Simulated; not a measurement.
# Zr4P4, r2SCAN: a self-consistent calculation at fixed positions

Program: an electronic-structure code (development build), plane waves with its own PAW datasets. The cell is strained, with displaced atoms. It was generated, and needn't be a real material.

## Input

Lengths are in Å, energies in eV and positions fractional. Keys for the starting density, mixing and convergence are left out.

```yaml
crystal:
  lattice:
    - [-2.664533, 0.050904, 2.647466]
    - [2.729075, -5.393075, 2.6102]
    - [2.605798, 5.371607, 2.690539]
  atoms:
    - { symbol: Zr, position: [0.030014, 0.019239, 0.018473] }
    - { symbol: Zr, position: [0.954241, 0.488953, 0.517173] }
    - { symbol: Zr, position: [0.510726, 0.986023, 0.466608] }
    - { symbol: Zr, position: [0.550699, 0.505927, 0.989405] }
    - { symbol: P, position: [0.962062, 0.251947, 0.774846] }
    - { symbol: P, position: [0.961501, 0.745484, 0.225311] }
    - { symbol: P, position: [0.532749, 0.262871, 0.23613] }
    - { symbol: P, position: [0.515847, 0.766448, 0.771704] }
kpoints:
  mp_grid: { grid: [5, 3, 3], shift: [0.5, 0.5, 0.5] }
magnetization:
  spin_polarized: false
scf:
  occupations: { method: fermi_dirac, width: 0.0619 }
  lower_state_search: "off"
hamiltonian:
  pseudopotentials: { kind: paw }
  xc: r2scan
basis:
  ecutwfc: 500
```

## Result

- Free energy: -19827.2478 eV per cell, -2478.4060 eV per atom (its zero depends on the PAW datasets)
- Energy extrapolated to zero smearing: -19827.2263 eV per cell
- Valence electrons: 68
- k-points at the start of the run: 23
- Spin: not polarised

Electrons near each atom are the smooth valence density's integral over a sphere (radii in Å: Zr 1.40, P 1.39). The spheres may overlap, only waves up to 11 Å⁻¹ are summed, and the values aren't ionic charges.

| Atom | Electrons |
|---|---|
| Zr 1 | 10.15 |
| Zr 2 | 9.99 |
| Zr 3 | 9.96 |
| Zr 4 | 10.29 |
| P 5 | 4.91 |
| P 6 | 4.99 |
| P 7 | 4.94 |
| P 8 | 4.81 |

Long-wave Fourier components of the smooth valence density, as the integral over the cell of the density times exp(-iG·r), in electrons:

| h k l | d, Å | Re | Im |
|---|---|---|---|
| 0 1 0 | 6.180 | -0.16 | -0.67 |
| 0 0 1 | 6.148 | 2.36 | -1.51 |
| 0 1 -1 | 5.381 | -0.02 | 3.18 |
| 0 1 1 | 3.760 | 0.10 | -3.78 |
| 1 0 0 | 3.755 | -0.14 | 5.77 |
| 0 2 -1 | 3.245 | -0.70 | -3.06 |
| 1 -1 0 | 3.239 | -0.31 | -2.68 |
| 0 1 -2 | 3.231 | -0.41 | -2.18 |
| 1 0 1 | 3.219 | 0.33 | -0.35 |
| 1 0 -1 | 3.190 | 0.65 | -2.03 |
| 1 1 0 | 3.180 | -0.14 | -6.64 |
| 1 -1 1 | 3.119 | 16.5 | -2.07 |
| 0 2 0 | 3.090 | 16.2 | 0.67 |
| 0 0 2 | 3.074 | 15.8 | 0.80 |

This state isn't known to be the ground state.
